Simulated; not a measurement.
# Ni2Bi2, PBE with spin-orbit coupling: a self-consistent calculation at fixed positions

Program: an electronic-structure code (development build), plane waves with its own PAW datasets. The cell is a known structure type with other elements put in, then strained and with its atoms displaced. It was generated, and needn't be a real material.

## Input

Lengths are in Å, energies in eV and positions fractional. Keys for the starting density, mixing and convergence are left out.

```yaml
crystal:
  lattice:
    - [4.376548, -0.046708, -0.115575]
    - [-2.228725, 3.639267, 0.067661]
    - [-0.147047, 0.014506, 5.237455]
  atoms:
    - { symbol: Ni, position: [0.91164, 0.908963, 0.953352] }
    - { symbol: Ni, position: [0.934949, 0.945483, 0.556849] }
    - { symbol: Bi, position: [0.362947, 0.72763, 0.25348] }
    - { symbol: Bi, position: [0.641808, 0.349775, 0.714103] }
kpoints:
  mp_grid: { grid: [5, 5, 4], shift: [0.0, 0.0, 0.0] }
magnetization:
  noncollinear: true
  spin_orbit: true
scf:
  occupations: { method: fermi_dirac }
hamiltonian:
  pseudopotentials: { kind: paw_fr }
  xc: pbe
basis:
  ecutwfc: 420
```

## Result

- Free energy: -36554.9654 eV per cell, -9138.7413 eV per atom (its zero depends on the PAW datasets)
- Energy extrapolated to zero smearing: -36554.9045 eV per cell
- Valence electrons: 66
- k-points at the start of the run: 51
- Spin: spinor wavefunctions, with every site's spin moment under 0.01 μB

Electrons near each atom are the smooth valence density's integral over a sphere (radii in Å: Ni 1.38, Bi 1.40). The spheres may overlap, only waves up to 11 Å⁻¹ are summed, and the values aren't ionic charges.

| Atom | Electrons |
|---|---|
| Ni 1 | 17.89 |
| Ni 2 | 18.08 |
| Bi 3 | 12.88 |
| Bi 4 | 13.09 |

Long-wave Fourier components of the smooth valence density, as its integral over the cell times exp(-iG·r), in electrons:

| h k l | d, Å | Re | Im |
|---|---|---|---|
| 0 0 1 | 5.232 | -2.56 | 10.1 |
| 1 -1 0 | 3.777 | 20.9 | -1.36 |
| 1 0 0 | 3.705 | 14.0 | 14.0 |
| 0 1 0 | 3.615 | 19.4 | 14.7 |
| 1 -1 -1 | 3.137 | -12.8 | -11.7 |
| 1 0 -1 | 3.088 | 17.0 | -7.60 |
| 1 -1 1 | 2.993 | 13.9 | 12.4 |
| 0 1 1 | 2.981 | 10.2 | 8.47 |
| 0 1 -1 | 2.968 | -10.2 | -0.45 |
| 1 0 1 | 2.963 | -15.2 | 8.54 |
| 0 0 2 | 2.616 | 7.30 | -3.93 |
| 1 -1 -2 | 2.202 | 24.3 | 1.68 |
| 2 -1 0 | 2.185 | 29.4 | 13.0 |
| 1 0 -2 | 2.182 | 20.3 | 8.84 |

This state isn't known to be the ground state.
